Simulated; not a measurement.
# V2Cl2O2, r2SCAN: a self-consistent calculation at fixed positions

Program: an electronic-structure code (development build), plane waves with its own PAW datasets. The cell is disordered. It was generated, and needn't be a real material.

## Input

Lengths are in Å, energies in eV and positions fractional. Keys for the starting density, mixing and convergence are left out.

```yaml
crystal:
  lattice:
    - [4.899381, 0.595287, -0.430966]
    - [0.767358, 4.815027, -0.817357]
    - [0.445005, 0.7123, 4.644756]
  atoms:
    - { symbol: V, position: [0.402165, 0.153924, 0.571176] }
    - { symbol: V, position: [0.009025, 0.763641, 0.390913] }
    - { symbol: Cl, position: [0.184251, 0.771322, 0.871533] }
    - { symbol: Cl, position: [0.594866, 0.667167, 0.106737] }
    - { symbol: O, position: [0.764455, 0.082093, 0.975863] }
    - { symbol: O, position: [0.317564, 0.349811, 0.075896] }
kpoints:
  mp_grid: { grid: [4, 4, 4], shift: [0.0, 0.5, 0.0] }
magnetization:
  spin_polarized: true
scf:
  occupations: { method: methfessel_paxton, width: 0.0529 }
hamiltonian:
  pseudopotentials: { kind: paw }
  xc: r2scan
basis:
  ecutwfc: 500
```

## Result

- Free energy: -9130.2002 eV per cell, -1521.7000 eV per atom (its zero depends on the PAW datasets)
- Energy extrapolated to zero smearing: -9130.2002 eV per cell
- Valence electrons: 52
- k-points at the start of the run: 32
- Spin: collinear
- Total spin moment of the cell: about -2.0 μB

Electrons near each atom are the smooth valence density's integral over a sphere (radii in Å: V 1.40, Cl 1.28, O 0.95). The spheres may overlap, only waves up to 11 Å⁻¹ are summed, and the values aren't ionic charges. The spin moments are the program's own, from other spheres that don't overlap.

| Atom | Electrons | Spin moment, μB |
|---|---|---|
| V 1 | 11.40 | 2.51 |
| V 2 | 11.64 | -2.37 |
| Cl 3 | 6.36 | -0.09 |
| Cl 4 | 6.22 | -0.20 |
| O 5 | 5.31 | -1.11 |
| O 6 | 5.42 | -0.63 |

Long-wave Fourier components of the smooth valence density, as its integral over the cell times exp(-iG·r), in electrons:

| h k l | d, Å | Re | Im |
|---|---|---|---|
| 1 0 0 | 4.747 | -2.01 | -7.99 |
| 0 1 0 | 4.739 | 6.39 | 4.62 |
| 0 0 1 | 4.718 | 0.47 | -3.30 |
| 1 1 0 | 3.966 | -3.35 | 18.0 |
| 1 0 1 | 3.393 | 0.18 | 0.57 |
| 0 1 -1 | 3.358 | -11.4 | -5.96 |
| 0 1 1 | 3.329 | 1.88 | 4.51 |
| 1 0 -1 | 3.302 | -6.28 | 9.57 |
| 1 1 1 | 3.059 | 11.1 | -4.20 |
| 1 1 -1 | 3.013 | 6.41 | -4.04 |
| 1 -1 0 | 2.958 | 2.97 | -11.8 |
| 1 -1 1 | 2.532 | 1.93 | 11.1 |
| 1 -1 -1 | 2.482 | 1.71 | 21.1 |
| 2 1 0 | 2.416 | 12.1 | 11.4 |

This state isn't known to be the ground state.
